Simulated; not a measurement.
# Cd2Sb2Ca, a composed functional: a self-consistent calculation at fixed positions

Program: an electronic-structure code (development build), plane waves with its own PAW datasets. The cell is strained, with displaced atoms. It was generated, and needn't be a real material.

## Input

Lengths are in Å, energies in eV and positions fractional. Keys for the starting density, mixing and convergence are left out.

```yaml
crystal:
  lattice:
    - [2.353373, 3.977875, 0.027987]
    - [-2.344853, 3.972956, 0.00655]
    - [0.035031, 0.032584, 7.611645]
  atoms:
    - { symbol: Cd, position: [0.331551, 0.353938, 0.629058] }
    - { symbol: Cd, position: [0.659453, 0.6322, 0.373447] }
    - { symbol: Sb, position: [0.323483, 0.357711, 0.230734] }
    - { symbol: Sb, position: [0.654787, 0.635833, 0.75348] }
    - { symbol: Ca, position: [0.987703, 0.992643, 0.017932] }
kpoints:
  mp_grid: { grid: [5, 5, 3], shift: [0.5, 0.0, 0.0] }
magnetization:
  spin_polarized: false
scf:
  occupations: { method: cold, width: 0.0138 }
  lower_state_search: "off"
hamiltonian:
  pseudopotentials: { kind: paw }
  xc: { exchange: r2scan, correlation: pbe }
basis:
  ecutwfc: 500
```

## Result

- Free energy: -31357.5034 eV per cell, -6271.5007 eV per atom (its zero depends on the PAW datasets)
- Energy extrapolated to zero smearing: -31357.5034 eV per cell
- Valence electrons: 80
- k-points at the start of the run: 38
- Spin: not polarised

Electrons near each atom are the smooth valence density's integral over a sphere (radii in Å: Cd 1.40, Sb 1.40, Ca 1.40). The spheres may overlap, only waves up to 11 Å⁻¹ are summed, and the values aren't ionic charges.

| Atom | Electrons |
|---|---|
| Cd 1 | 18.74 |
| Cd 2 | 18.72 |
| Sb 3 | 13.29 |
| Sb 4 | 13.27 |
| Ca 5 | 8.36 |

Long-wave Fourier components of the smooth valence density, as its integral over the cell times exp(-iG·r), in electrons:

| h k l | d, Å | Re | Im |
|---|---|---|---|
| 0 0 1 | 7.611 | -15.1 | -0.68 |
| 1 0 0 | 4.048 | -20.6 | -0.71 |
| 0 1 0 | 4.041 | -27.5 | -0.86 |
| 1 1 0 | 3.975 | -10.8 | -0.54 |
| 0 0 2 | 3.806 | -15.6 | -3.57 |
| 1 0 1 | 3.592 | 17.2 | -1.80 |
| 0 1 -1 | 3.574 | 17.7 | 0.40 |
| 0 1 1 | 3.564 | 19.5 | -0.52 |
| 1 0 -1 | 3.556 | 15.2 | 1.21 |
| 1 1 1 | 3.536 | 11.2 | 1.77 |
| 1 1 -1 | 3.511 | 13.3 | 2.85 |
| 1 0 2 | 2.790 | -10.1 | 0.01 |
| 0 1 -2 | 2.775 | 37.4 | 1.63 |
| 0 1 2 | 2.766 | -5.11 | -0.41 |

This state isn't known to be the ground state.
